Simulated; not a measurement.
# Pd4Sb8, r2SCAN +U: a self-consistent calculation at fixed positions

Program: an electronic-structure code (development build), plane waves with its own PAW datasets. The cell is strained, with displaced atoms. It was generated, and needn't be a real material.

## Input

Lengths are in Å, energies in eV and positions fractional. Keys for the starting density, mixing and convergence are left out.

```yaml
crystal:
  lattice:
    - [6.498368, -0.043834, 0.008866]
    - [-0.043834, 6.464041, 0.016139]
    - [0.008866, 0.016139, 6.527961]
  atoms:
    - { symbol: Pd, position: [0.016355, 0.001713, 0.988957] }
    - { symbol: Pd, position: [0.492545, 0.980299, 0.47571] }
    - { symbol: Pd, position: [0.505943, 0.502685, 0.982592] }
    - { symbol: Pd, position: [0.003988, 0.521806, 0.508377] }
    - { symbol: Sb, position: [0.376198, 0.378732, 0.379822] }
    - { symbol: Sb, position: [0.103312, 0.58735, 0.883383] }
    - { symbol: Sb, position: [0.885657, 0.117339, 0.627577] }
    - { symbol: Sb, position: [0.630991, 0.88098, 0.116793] }
    - { symbol: Sb, position: [0.613946, 0.632819, 0.635328] }
    - { symbol: Sb, position: [0.869971, 0.390784, 0.114306] }
    - { symbol: Sb, position: [0.115872, 0.906904, 0.370685] }
    - { symbol: Sb, position: [0.350306, 0.119413, 0.876453] }
kpoints:
  mp_grid: { grid: [3, 3, 3], shift: [0.0, 0.5, 0.5] }
magnetization:
  spin_polarized: false
scf:
  occupations: { method: fermi_dirac, width: 0.0317 }
  lower_state_search: "off"
hamiltonian:
  pseudopotentials: { kind: paw }
  xc: r2scan
  hubbard:
    projectors: all-electron-ortho-atomic
    sites: [{ species: Pd, l: d, u_eff: 2.67 }]
basis:
  ecutwfc: 500
```

## Result

- Free energy: -79934.8925 eV per cell, -6661.2410 eV per atom (its zero depends on the PAW datasets)
- Energy extrapolated to zero smearing: -79934.8858 eV per cell
- Valence electrons: 192
- k-points at the start of the run: 14
- Spin: not polarised

Electrons near each atom are the smooth valence density's integral over a sphere (radii in Å: Pd 1.40, Sb 1.40). The spheres may overlap, only waves up to 11 Å⁻¹ are summed, and the values aren't ionic charges.

| Atom | Electrons |
|---|---|
| Pd 1 | 17.65 |
| Pd 2 | 17.53 |
| Pd 3 | 17.57 |
| Pd 4 | 17.46 |
| Sb 5 | 13.06 |
| Sb 6 | 13.25 |
| Sb 7 | 13.14 |
| Sb 8 | 13.10 |
| Sb 9 | 13.17 |
| Sb 10 | 13.25 |
| Sb 11 | 13.20 |
| Sb 12 | 13.17 |

Eigenvalues of the Hubbard occupation matrices (for one spin):

- Pd 1 4d: 0.85 0.88 0.97 0.98 0.98
- Pd 2 4d: 0.87 0.87 0.98 0.98 0.98
- Pd 3 4d: 0.86 0.87 0.98 0.98 0.98
- Pd 4 4d: 0.85 0.87 0.98 0.98 0.98

Long-wave Fourier components of the smooth valence density, as its integral over the cell times exp(-iG·r), in electrons:

| h k l | d, Å | Re | Im |
|---|---|---|---|
| 0 0 1 | 6.528 | 2.42 | 2.60 |
| 1 0 0 | 6.498 | 3.12 | -2.27 |
| 0 1 0 | 6.463 | 0.24 | 1.95 |
| 1 -1 0 | 4.614 | 5.75 | -0.61 |
| 1 0 1 | 4.612 | 1.77 | 4.74 |
| 0 1 1 | 4.604 | -2.52 | -8.41 |
| 1 0 -1 | 4.599 | 1.59 | -1.18 |
| 0 1 -1 | 4.582 | -3.31 | 1.61 |
| 1 1 0 | 4.552 | -3.93 | -6.56 |
| 1 -1 -1 | 3.771 | 24.7 | -6.23 |
| 1 -1 1 | 3.765 | 19.6 | 1.93 |
| 1 1 1 | 3.743 | 22.7 | -1.76 |
| 1 1 -1 | 3.724 | 18.1 | -4.57 |
| 0 0 2 | 3.264 | 50.7 | 6.99 |

This state isn't known to be the ground state.
